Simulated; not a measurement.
# Co2O8S2, r2SCAN: a self-consistent calculation at fixed positions

Program: an electronic-structure code (development build), plane waves with its own PAW datasets. The cell is a known structure type with other elements put in, at an estimated volume. It was generated, and needn't be a real material.

## Input

Lengths are in Å, energies in eV and positions fractional. Keys for the starting density, mixing and convergence are left out.

```yaml
crystal:
  lattice:
    - [2.560975, 3.895862, 0.0]
    - [2.560975, -3.895862, 0.0]
    - [0.0, 0.0, -6.297366]
  atoms:
    - { symbol: Co, position: [0.0, 0.0, 0.0] }
    - { symbol: Co, position: [0.0, 0.0, 0.5] }
    - { symbol: O, position: [0.25, 0.75, 0.98] }
    - { symbol: O, position: [0.75, 0.25, 0.48] }
    - { symbol: O, position: [0.75, 0.25, 0.02] }
    - { symbol: O, position: [0.25, 0.75, 0.52] }
    - { symbol: S, position: [0.35, 0.65, 0.75] }
    - { symbol: S, position: [0.65, 0.35, 0.25] }
    - { symbol: O, position: [0.722, 0.778, 0.75] }
    - { symbol: O, position: [0.278, 0.222, 0.25] }
    - { symbol: O, position: [0.778, 0.722, 0.25] }
    - { symbol: O, position: [0.222, 0.278, 0.75] }
kpoints:
  mp_grid: { grid: [4, 4, 3], shift: [0.0, 0.0, 0.0] }
magnetization:
  spin_polarized: false
scf:
  occupations: { method: methfessel_paxton, width: 0.252 }
  lower_state_search: "off"
hamiltonian:
  pseudopotentials: { kind: paw }
  xc: r2scan
basis:
  ecutwfc: 500
```

## Result

- Free energy: -16613.1087 eV per cell, -1384.4257 eV per atom (its zero depends on the PAW datasets)
- Energy extrapolated to zero smearing: -16613.1024 eV per cell
- Valence electrons: 94
- k-points at the start of the run: 14
- Spin: not polarised

Electrons near each atom are the smooth valence density's integral over a sphere (radii in Å: Co 1.39, O 0.95, S 1.32). The spheres may overlap, only waves up to 11 Å⁻¹ are summed, and the values aren't ionic charges.

| Atom | Electrons |
|---|---|
| Co 1 | 16.98 |
| Co 2 | 16.98 |
| O 3 | 5.73 |
| O 4 | 5.73 |
| O 5 | 5.73 |
| O 6 | 5.73 |
| S 7 | 7.73 |
| S 8 | 7.73 |
| O 9 | 5.83 |
| O 10 | 5.83 |
| O 11 | 5.83 |
| O 12 | 5.83 |

Long-wave Fourier components of the smooth valence density, as its integral over the cell times exp(-iG·r), in electrons:

| h k l | d, Å | Re | Im |
|---|---|---|---|
| 0 1 0 | 4.280 | 24.4 | 0.00 |
| 1 0 0 | 4.280 | 24.4 | 0.00 |
| 1 -1 0 | 3.896 | 24.4 | 0.00 |
| 0 1 1 | 3.540 | -6.97 | 0.00 |
| 0 1 -1 | 3.540 | 6.97 | 0.00 |
| 1 0 1 | 3.540 | 6.97 | 0.00 |
| 1 0 -1 | 3.540 | -6.97 | 0.00 |
| 1 -1 1 | 3.313 | -11.3 | 0.00 |
| 1 -1 -1 | 3.313 | 11.3 | 0.00 |
| 0 0 2 | 3.149 | 20.3 | 0.00 |
| 1 1 0 | 2.561 | 25.8 | 0.00 |
| 0 1 2 | 2.536 | 24.8 | 0.00 |
| 0 1 -2 | 2.536 | 24.8 | 0.00 |
| 1 0 2 | 2.536 | 24.8 | 0.00 |

This state isn't known to be the ground state.
